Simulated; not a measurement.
# Bi2YIO4, r2SCAN: a self-consistent calculation at fixed positions

Program: an electronic-structure code (development build), plane waves with its own PAW datasets. The cell is strained, with displaced atoms. It was generated, and needn't be a real material.

## Input

Lengths are in Å, energies in eV and positions fractional. Keys for the starting density, mixing and convergence are left out.

```yaml
crystal:
  lattice:
    - [3.963267, 0.012656, -0.008082]
    - [0.012656, 3.984465, -0.023495]
    - [-0.019807, -0.057578, 9.762923]
  atoms:
    - { symbol: Bi, position: [0.475402, 0.505356, 0.735716] }
    - { symbol: Bi, position: [0.485635, 0.504577, 0.257451] }
    - { symbol: "Y", position: [0.01119, 0.008999, 0.009284] }
    - { symbol: I, position: [0.973121, 0.986305, 0.491128] }
    - { symbol: O, position: [0.480556, 0.973672, 0.859142] }
    - { symbol: O, position: [0.970027, 0.46946, 0.870691] }
    - { symbol: O, position: [0.492257, 0.97313, 0.159722] }
    - { symbol: O, position: [0.989469, 0.481399, 0.137746] }
kpoints:
  mp_grid: { grid: [5, 5, 2], shift: [0.0, 0.5, 0.0] }
magnetization:
  spin_polarized: false
scf:
  occupations: { method: fermi_dirac }
  lower_state_search: "off"
hamiltonian:
  pseudopotentials: { kind: paw }
  xc: r2scan
basis:
  ecutwfc: 500
```

## Result

- Free energy: -38489.8864 eV per cell, -4811.2358 eV per atom (its zero depends on the PAW datasets)
- Energy extrapolated to zero smearing: -38489.8864 eV per cell
- Valence electrons: 82
- k-points at the start of the run: 26
- Spin: not polarised

Electrons near each atom are the smooth valence density's integral over a sphere (radii in Å: Bi 1.40, Y 1.40, I 1.40, O 0.95). The spheres may overlap, only waves up to 11 Å⁻¹ are summed, and the values aren't ionic charges.

| Atom | Electrons |
|---|---|
| Bi 1 | 12.55 |
| Bi 2 | 12.70 |
| Y 3 | 8.81 |
| I 4 | 15.13 |
| O 5 | 5.66 |
| O 6 | 5.65 |
| O 7 | 5.73 |
| O 8 | 5.71 |

Long-wave Fourier components of the smooth valence density, as the integral over the cell of the density times exp(-iG·r), in electrons:

| h k l | d, Å | Re | Im |
|---|---|---|---|
| 0 0 1 | 9.762 | 6.81 | -2.13 |
| 0 0 2 | 4.881 | -5.37 | 0.21 |
| 0 1 0 | 3.984 | -0.61 | 1.41 |
| 1 0 0 | 3.963 | -0.62 | -0.37 |
| 0 1 -1 | 3.704 | -5.16 | -0.33 |
| 1 0 -1 | 3.677 | -3.58 | -1.14 |
| 0 1 1 | 3.674 | -4.51 | -2.55 |
| 1 0 1 | 3.667 | -2.54 | -2.65 |
| 0 0 3 | 3.254 | -18.3 | -0.31 |
| 0 1 -2 | 3.104 | 29.7 | -1.71 |
| 1 0 -2 | 3.083 | 33.8 | 2.59 |
| 1 0 2 | 3.071 | 32.4 | 4.22 |
| 0 1 2 | 3.069 | 29.7 | 1.34 |
| 1 1 0 | 2.819 | 11.8 | -1.48 |

This state isn't known to be the ground state.
